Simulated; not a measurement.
# Zr4Au2, r2SCAN: a self-consistent calculation at fixed positions

Program: an electronic-structure code (development build), plane waves with its own PAW datasets. The cell is strained, with displaced atoms. It was generated, and needn't be a real material.

## Input

Lengths are in Å, energies in eV and positions fractional. Keys for the starting density, mixing and convergence are left out.

```yaml
crystal:
  lattice:
    - [-1.649389, 1.656764, 5.791236]
    - [3.295743, -0.005086, 0.000584]
    - [-0.010172, 6.580152, 0.010451]
  atoms:
    - { symbol: Zr, position: [0.683826, 0.328885, 0.322548] }
    - { symbol: Zr, position: [0.67955, 0.357726, 0.848562] }
    - { symbol: Zr, position: [0.33343, 0.674869, 0.17122] }
    - { symbol: Zr, position: [0.320938, 0.676981, 0.699151] }
    - { symbol: Au, position: [0.02003, 0.021272, 0.00254] }
    - { symbol: Au, position: [0.997638, 0.015764, 0.496387] }
kpoints:
  mp_grid: { grid: [3, 6, 3], shift: [0.5, 0.5, 0.5] }
magnetization:
  spin_polarized: false
scf:
  occupations: { method: fermi_dirac }
  lower_state_search: "off"
hamiltonian:
  pseudopotentials: { kind: paw }
  xc: r2scan
basis:
  ecutwfc: 500
```

## Result

- Free energy: -43109.5714 eV per cell, -7184.9286 eV per atom (its zero depends on the PAW datasets)
- Energy extrapolated to zero smearing: -43109.5133 eV per cell
- Valence electrons: 86
- k-points at the start of the run: 27
- Spin: not polarised

Electrons near each atom are the smooth valence density's integral over a sphere (radii in Å: Zr 1.40, Au 1.40). The spheres may overlap, only waves up to 11 Å⁻¹ are summed, and the values aren't ionic charges.

| Atom | Electrons |
|---|---|
| Zr 1 | 9.98 |
| Zr 2 | 10.01 |
| Zr 3 | 10.05 |
| Zr 4 | 9.98 |
| Au 5 | 18.06 |
| Au 6 | 17.94 |

Long-wave Fourier components of the smooth valence density, as its integral over the cell times exp(-iG·r), in electrons:

| h k l | d, Å | Re | Im |
|---|---|---|---|
| 0 0 1 | 6.324 | 3.01 | -0.80 |
| 1 0 0 | 5.789 | 15.8 | -1.34 |
| 1 0 1 | 5.015 | -0.13 | -2.48 |
| 1 0 -1 | 3.781 | -2.76 | -1.81 |
| 0 1 0 | 3.170 | 12.0 | -2.06 |
| 1 -1 0 | 3.170 | 10.8 | 1.11 |
| 1 0 2 | 3.167 | 13.1 | 0.67 |
| 0 0 2 | 3.162 | 10.3 | 2.07 |
| 2 0 1 | 2.959 | -1.06 | -3.83 |
| 1 -1 1 | 2.927 | -0.08 | -1.27 |
| 0 1 1 | 2.920 | -2.67 | -0.96 |
| 2 0 0 | 2.894 | 8.89 | -1.78 |
| 0 1 -1 | 2.755 | -0.08 | 1.00 |
| 1 -1 -1 | 2.748 | -0.31 | -1.30 |

This state isn't known to be the ground state.
